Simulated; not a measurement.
# Y2Cs2Cd2Se6, r2SCAN: a self-consistent calculation at fixed positions

Program: an electronic-structure code (development build), plane waves with its own PAW datasets. The cell is a known structure type with other elements put in, at an estimated volume, with no exact symmetry. It was generated, and needn't be a real material.

## Input

Lengths are in Å, energies in eV and positions fractional. Keys for the starting density, mixing and convergence are left out.

```yaml
crystal:
  lattice:
    - [4.37795815, -0.03962559, 0.04575377]
    - [2.26229705, -8.14952497, 0.06236393]
    - [-0.1192919, 0.05564228, -11.22845759]
  atoms:
    - { symbol: "Y", position: [0.019745, 0.95379, 0.014982] }
    - { symbol: "Y", position: [0.989302, 0.017127, 0.473898] }
    - { symbol: Cs, position: [0.760633, 0.515539, 0.718011] }
    - { symbol: Cs, position: [0.292394, 0.456204, 0.250453] }
    - { symbol: Cd, position: [0.450425, 0.117816, 0.722874] }
    - { symbol: Cd, position: [0.56116, 0.889771, 0.270654] }
    - { symbol: Se, position: [0.476305, 0.244866, 0.948786] }
    - { symbol: Se, position: [0.613494, 0.734639, 0.454328] }
    - { symbol: Se, position: [0.608728, 0.759537, 0.054576] }
    - { symbol: Se, position: [0.429631, 0.217572, 0.548599] }
    - { symbol: Se, position: [0.117255, 0.875726, 0.727683] }
    - { symbol: Se, position: [0.860438, 0.106809, 0.23588] }
kpoints:
  mp_grid: { grid: [4, 3, 2], shift: [0.5, 0.5, 0.0] }
magnetization:
  spin_polarized: false
scf:
  occupations: { method: fermi_dirac }
  lower_state_search: "off"
hamiltonian:
  pseudopotentials: { kind: paw }
  xc: r2scan
basis:
  ecutwfc: 500
```

## Result

- Free energy: -68512.3288 eV per cell, -5709.3607 eV per atom (its zero depends on the PAW datasets)
- Energy extrapolated to zero smearing: -68512.3287 eV per cell
- Valence electrons: 176
- k-points at the start of the run: 12
- Spin: not polarised

Electrons near each atom are the smooth valence density's integral over a sphere (radii in Å: Y 1.40, Cs 1.40, Cd 1.40, Se 1.40). The spheres may overlap, only waves up to 11 Å⁻¹ are summed, and the values aren't ionic charges.

| Atom | Electrons |
|---|---|
| Y 1 | 8.72 |
| Y 2 | 8.74 |
| Cs 3 | 6.69 |
| Cs 4 | 6.69 |
| Cd 5 | 18.99 |
| Cd 6 | 18.88 |
| Se 7 | 14.95 |
| Se 8 | 15.06 |
| Se 9 | 15.15 |
| Se 10 | 15.50 |
| Se 11 | 14.99 |
| Se 12 | 15.17 |

Long-wave Fourier components of the smooth valence density, as its integral over the cell times exp(-iG·r), in electrons:

| h k l | d, Å | Re | Im |
|---|---|---|---|
| 0 0 1 | 11.226 | -8.39 | -2.90 |
| 0 1 0 | 8.128 | 57.8 | 1.20 |
| 0 1 -1 | 6.614 | -23.4 | 3.94 |
| 0 1 1 | 6.554 | 16.2 | -1.84 |
| 0 0 2 | 5.613 | -10.8 | -9.92 |
| 0 1 -2 | 4.640 | -14.6 | 6.49 |
| 0 1 2 | 4.598 | -19.7 | -3.09 |
| 1 1 0 | 4.245 | -17.5 | 9.08 |
| 1 0 0 | 4.207 | -43.9 | 11.4 |
| 0 2 0 | 4.064 | -21.6 | -2.80 |
| 1 1 -1 | 4.001 | 20.9 | 4.69 |
| 1 0 -1 | 3.963 | -24.4 | 3.61 |
| 1 1 1 | 3.941 | -5.25 | 5.69 |
| 1 0 1 | 3.917 | 29.7 | 2.33 |

This state isn't known to be the ground state.
